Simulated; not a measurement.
# Mo2Rh6, a composed functional: a self-consistent calculation at fixed positions

Program: an electronic-structure code (development build), plane waves with its own PAW datasets. The cell is strained, with displaced atoms. It was generated, and needn't be a real material.

## Input

Lengths are in Å, energies in eV and positions fractional. Keys for the starting density, mixing and convergence are left out.

```yaml
crystal:
  lattice:
    - [2.826591, 4.842633, 0.03758]
    - [-2.76356, 4.806242, 0.060157]
    - [-0.018, 0.044989, 4.440312]
  atoms:
    - { symbol: Mo, position: [0.362043, 0.308627, 0.245691] }
    - { symbol: Mo, position: [0.665341, 0.731093, 0.761389] }
    - { symbol: Rh, position: [0.801009, 0.864795, 0.228469] }
    - { symbol: Rh, position: [0.196261, 0.688781, 0.719607] }
    - { symbol: Rh, position: [0.40538, 0.742572, 0.266541] }
    - { symbol: Rh, position: [0.176601, 0.178365, 0.716152] }
    - { symbol: Rh, position: [0.805336, 0.361204, 0.260683] }
    - { symbol: Rh, position: [0.673614, 0.166961, 0.724441] }
kpoints:
  mp_grid: { grid: [4, 4, 4], shift: [0.5, 0.0, 0.0] }
magnetization:
  spin_polarized: false
scf:
  occupations: { method: fermi_dirac, width: 0.0203 }
  lower_state_search: "off"
hamiltonian:
  pseudopotentials: { kind: paw }
  xc: { exchange: { rpbe: 0.42, rpw86: 0.58 }, correlation: pbe }
basis:
  ecutwfc: 420
```

## Result

- Free energy: -48552.2067 eV per cell, -6069.0258 eV per atom (its zero depends on the PAW datasets)
- Energy extrapolated to zero smearing: -48552.2001 eV per cell
- Valence electrons: 130
- k-points at the start of the run: 32
- Spin: not polarised

Electrons near each atom are the smooth valence density's integral over a sphere (radii in Å: Mo 1.40, Rh 1.40). The spheres may overlap, only waves up to 11 Å⁻¹ are summed, and the values aren't ionic charges.

| Atom | Electrons |
|---|---|
| Mo 1 | 12.75 |
| Mo 2 | 12.84 |
| Rh 3 | 16.56 |
| Rh 4 | 16.38 |
| Rh 5 | 16.84 |
| Rh 6 | 16.33 |
| Rh 7 | 16.64 |
| Rh 8 | 16.54 |

Long-wave Fourier components of the smooth valence density, as its integral over the cell times exp(-iG·r), in electrons:

| h k l | d, Å | Re | Im |
|---|---|---|---|
| 1 0 0 | 4.864 | -10.6 | 6.37 |
| 1 1 0 | 4.823 | 3.99 | 1.70 |
| 0 1 0 | 4.809 | 2.24 | 2.67 |
| 0 0 1 | 4.439 | -7.09 | -0.48 |
| 1 1 1 | 3.300 | -8.55 | -0.12 |
| 0 1 1 | 3.291 | 4.81 | 11.5 |
| 1 0 1 | 3.284 | 12.1 | 11.0 |
| 1 0 -1 | 3.274 | -12.4 | -2.30 |
| 0 1 -1 | 3.234 | -4.25 | -5.94 |
| 1 1 -1 | 3.234 | 1.41 | 3.49 |
| 2 1 0 | 2.803 | -6.99 | -3.28 |
| 1 -1 0 | 2.795 | -2.25 | 10.6 |
| 1 2 0 | 2.772 | -8.78 | 11.9 |
| 2 0 0 | 2.432 | -31.1 | -0.04 |

This state isn't known to be the ground state.
